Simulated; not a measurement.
# RuGd, r2SCAN: a self-consistent calculation at fixed positions

Program: an electronic-structure code (development build), plane waves with its own PAW datasets. The cell is a known structure type with other elements put in, at an estimated volume. It was generated, and needn't be a real material.

## Input

Lengths are in Å, energies in eV and positions fractional. Keys for the starting density, mixing and convergence are left out.

```yaml
crystal:
  lattice:
    - [3.435634, 0.0, 0.0]
    - [0.0, 3.435634, 0.0]
    - [0.0, 0.0, 3.813745]
  atoms:
    - { symbol: Ru, position: [0.0, 0.0, 0.0] }
    - { symbol: Gd, position: [0.5, 0.5, 0.5] }
kpoints:
  mp_grid: { grid: [5, 5, 5], shift: [0.0, 0.0, 0.0] }
magnetization:
  spin_polarized: false
scf:
  occupations: { method: fermi_dirac }
  lower_state_search: "off"
hamiltonian:
  pseudopotentials: { kind: paw }
  xc: r2scan
basis:
  ecutwfc: 500
```

## Result

- Free energy: -15228.3463 eV per cell, -7614.1732 eV per atom (its zero depends on the PAW datasets)
- Energy extrapolated to zero smearing: -15228.2181 eV per cell
- Valence electrons: 34
- k-points at the start of the run: 18
- Spin: not polarised

Electrons near each atom are the smooth valence density's integral over a sphere (radii in Å: Ru 1.40, Gd 1.40). The spheres may overlap, only waves up to 11 Å⁻¹ are summed, and the values aren't ionic charges.

| Atom | Electrons |
|---|---|
| Ru 1 | 14.92 |
| Gd 2 | 15.87 |

Long-wave Fourier components of the smooth valence density, as its integral over the cell times exp(-iG·r), in electrons:

| h k l | d, Å | Re | Im |
|---|---|---|---|
| 0 0 1 | 3.814 | -0.87 | 0.00 |
| 0 1 0 | 3.436 | -0.82 | 0.00 |
| 1 0 0 | 3.436 | -0.82 | 0.00 |
| 0 1 1 | 2.553 | 17.1 | 0.00 |
| 0 1 -1 | 2.553 | 17.1 | 0.00 |
| 1 0 1 | 2.553 | 17.1 | 0.00 |
| 1 0 -1 | 2.553 | 17.1 | 0.00 |
| 1 1 0 | 2.429 | 16.2 | 0.00 |
| 1 -1 0 | 2.429 | 16.2 | 0.00 |
| 1 1 1 | 2.049 | -0.85 | 0.00 |
| 1 1 -1 | 2.049 | -0.85 | 0.00 |
| 1 -1 1 | 2.049 | -0.85 | 0.00 |
| 1 -1 -1 | 2.049 | -0.85 | 0.00 |
| 0 0 2 | 1.907 | 11.3 | 0.00 |

A later search on this cell and these settings reached a state 175 meV per atom lower, so the state above isn't the ground state.
